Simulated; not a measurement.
# F6In, r2SCAN: a self-consistent calculation at fixed positions

Program: an electronic-structure code (development build), plane waves with its own PAW datasets. The cell is a crystal's, with a point defect. It was generated, and needn't be a real material.

## Input

Lengths are in Å, energies in eV and positions fractional. Keys for the starting density, mixing and convergence are left out.

```yaml
crystal:
  lattice:
    - [1.346677, -4.424106, -0.023027]
    - [-0.047704, 2.402206, -4.03636]
    - [6.47229, 4.60133, 0.22437]
  atoms:
    - { symbol: F, position: [0.843396, 0.757576, 0.74373] }
    - { symbol: F, position: [0.248263, 0.341849, 0.745829] }
    - { symbol: F, position: [0.672232, 0.165004, 0.749816] }
    - { symbol: F, position: [0.170461, 0.268122, 0.242217] }
    - { symbol: F, position: [0.752675, 0.673592, 0.250189] }
    - { symbol: F, position: [0.328353, 0.838379, 0.244882] }
    - { symbol: In, position: [0.991911, 0.968298, 0.998015] }
kpoints:
  mp_grid: { grid: [5, 5, 3], shift: [0.5, 0.5, 0.0] }
magnetization:
  spin_polarized: false
scf:
  occupations: { method: fermi_dirac, width: 0.0117 }
  lower_state_search: "off"
hamiltonian:
  pseudopotentials: { kind: paw }
  xc: r2scan
basis:
  ecutwfc: 500
```

## Result

- Free energy: -10456.8893 eV per cell, -1493.8413 eV per atom (its zero depends on the PAW datasets)
- Energy extrapolated to zero smearing: -10456.8836 eV per cell
- Valence electrons: 55
- k-points at the start of the run: 38
- Spin: not polarised

Electrons near each atom are the smooth valence density's integral over a sphere (radii in Å: F 0.96, In 1.40). The spheres may overlap, only waves up to 11 Å⁻¹ are summed, and the values aren't ionic charges.

| Atom | Electrons |
|---|---|
| F 1 | 6.47 |
| F 2 | 6.41 |
| F 3 | 6.44 |
| F 4 | 6.44 |
| F 5 | 6.43 |
| F 6 | 6.46 |
| In 7 | 10.94 |

Long-wave Fourier components of the smooth valence density, as its integral over the cell times exp(-iG·r), in electrons:

| h k l | d, Å | Re | Im |
|---|---|---|---|
| 0 0 1 | 7.469 | 11.1 | 0.14 |
| 0 1 0 | 4.065 | 8.69 | 2.05 |
| 1 -1 -1 | 3.956 | 8.86 | -1.18 |
| 1 0 0 | 3.934 | 9.67 | 0.19 |
| 1 0 -1 | 3.855 | 17.5 | -0.57 |
| 0 1 1 | 3.786 | 17.2 | 1.95 |
| 1 -1 0 | 3.784 | 16.9 | -0.56 |
| 0 0 2 | 3.735 | -27.0 | -1.53 |
| 0 1 -1 | 3.388 | -0.05 | 0.96 |
| 1 -1 -2 | 3.266 | -0.17 | -1.34 |
| 1 0 1 | 3.199 | -0.42 | 0.45 |
| 1 0 -2 | 3.074 | 7.73 | 0.69 |
| 1 -1 1 | 2.992 | 6.88 | -0.86 |
| 0 1 2 | 2.950 | 7.35 | 1.36 |

This state isn't known to be the ground state.
